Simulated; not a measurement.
# Si8C2Ce3, r2SCAN: a self-consistent calculation at fixed positions

Program: an electronic-structure code (development build), plane waves with its own PAW datasets. The cell is a known structure type with other elements put in, then strained and with its atoms displaced. It was generated, and needn't be a real material.

## Input

Lengths are in Å, energies in eV and positions fractional. Keys for the starting density, mixing and convergence are left out.

```yaml
crystal:
  lattice:
    - [3.966848, 0.078328, -0.037978]
    - [1.734579, -12.946322, 0.118559]
    - [0.038848, 0.044288, -4.11525]
  atoms:
    - { symbol: Si, position: [0.396476, 0.183051, 0.003072] }
    - { symbol: Si, position: [0.578932, 0.815134, 0.003095] }
    - { symbol: Si, position: [0.459456, 0.096429, 0.513944] }
    - { symbol: Si, position: [0.539475, 0.910507, 0.50261] }
    - { symbol: Si, position: [0.214974, 0.547939, 0.992832] }
    - { symbol: Si, position: [0.759399, 0.447103, 0.002098] }
    - { symbol: C, position: [0.133063, 0.73103, 0.003924] }
    - { symbol: C, position: [0.861121, 0.264059, 0.001264] }
    - { symbol: Ce, position: [0.014996, 0.999312, 0.996574] }
    - { symbol: Si, position: [0.106554, 0.811524, 0.496534] }
    - { symbol: Si, position: [0.908916, 0.190474, 0.497593] }
    - { symbol: Ce, position: [0.320342, 0.370789, 0.49824] }
    - { symbol: Ce, position: [0.710254, 0.628434, 0.494498] }
kpoints:
  mp_grid: { grid: [5, 2, 5], shift: [0.0, 0.5, 0.0] }
magnetization:
  spin_polarized: false
scf:
  occupations: { method: fermi_dirac }
  lower_state_search: standard
hamiltonian:
  pseudopotentials: { kind: paw }
  xc: r2scan
basis:
  ecutwfc: 500
```

## Result

- Free energy: -25382.4724 eV per cell, -1952.4979 eV per atom (its zero depends on the PAW datasets)
- Energy extrapolated to zero smearing: -25382.2372 eV per cell
- Valence electrons: 76
- k-points at the start of the run: 25
- Spin: not polarised

Electrons near each atom are the smooth valence density's integral over a sphere (radii in Å: Si 1.40, C 1.06, Ce 1.40). The spheres may overlap, only waves up to 11 Å⁻¹ are summed, and the values aren't ionic charges.

| Atom | Electrons |
|---|---|
| Si 1 | 3.65 |
| Si 2 | 3.57 |
| Si 3 | 3.98 |
| Si 4 | 3.90 |
| Si 5 | 3.57 |
| Si 6 | 3.57 |
| C 7 | 3.48 |
| C 8 | 3.51 |
| Ce 9 | 9.48 |
| Si 10 | 3.60 |
| Si 11 | 3.66 |
| Ce 12 | 9.39 |
| Ce 13 | 9.37 |

Long-wave Fourier components of the smooth valence density, as its integral over the cell times exp(-iG·r), in electrons:

| h k l | d, Å | Re | Im |
|---|---|---|---|
| 0 1 0 | 12.976 | -0.20 | -0.25 |
| 0 2 0 | 6.488 | 0.58 | -0.08 |
| 0 3 0 | 4.325 | 8.72 | 0.19 |
| 0 0 1 | 4.114 | -1.01 | -0.13 |
| 0 1 -1 | 3.945 | 8.20 | -0.36 |
| 1 0 0 | 3.941 | 2.62 | -0.53 |
| 0 1 1 | 3.898 | 8.56 | 0.50 |
| 1 1 0 | 3.896 | 1.71 | -0.23 |
| 1 -1 0 | 3.658 | 8.51 | -1.86 |
| 1 2 0 | 3.552 | 9.06 | -1.80 |
| 0 2 -1 | 3.507 | 2.61 | -0.45 |
| 0 2 1 | 3.442 | 2.48 | 0.37 |
| 0 4 0 | 3.244 | -1.62 | 0.50 |
| 1 -2 0 | 3.211 | -5.24 | 0.80 |

This state isn't known to be the ground state.
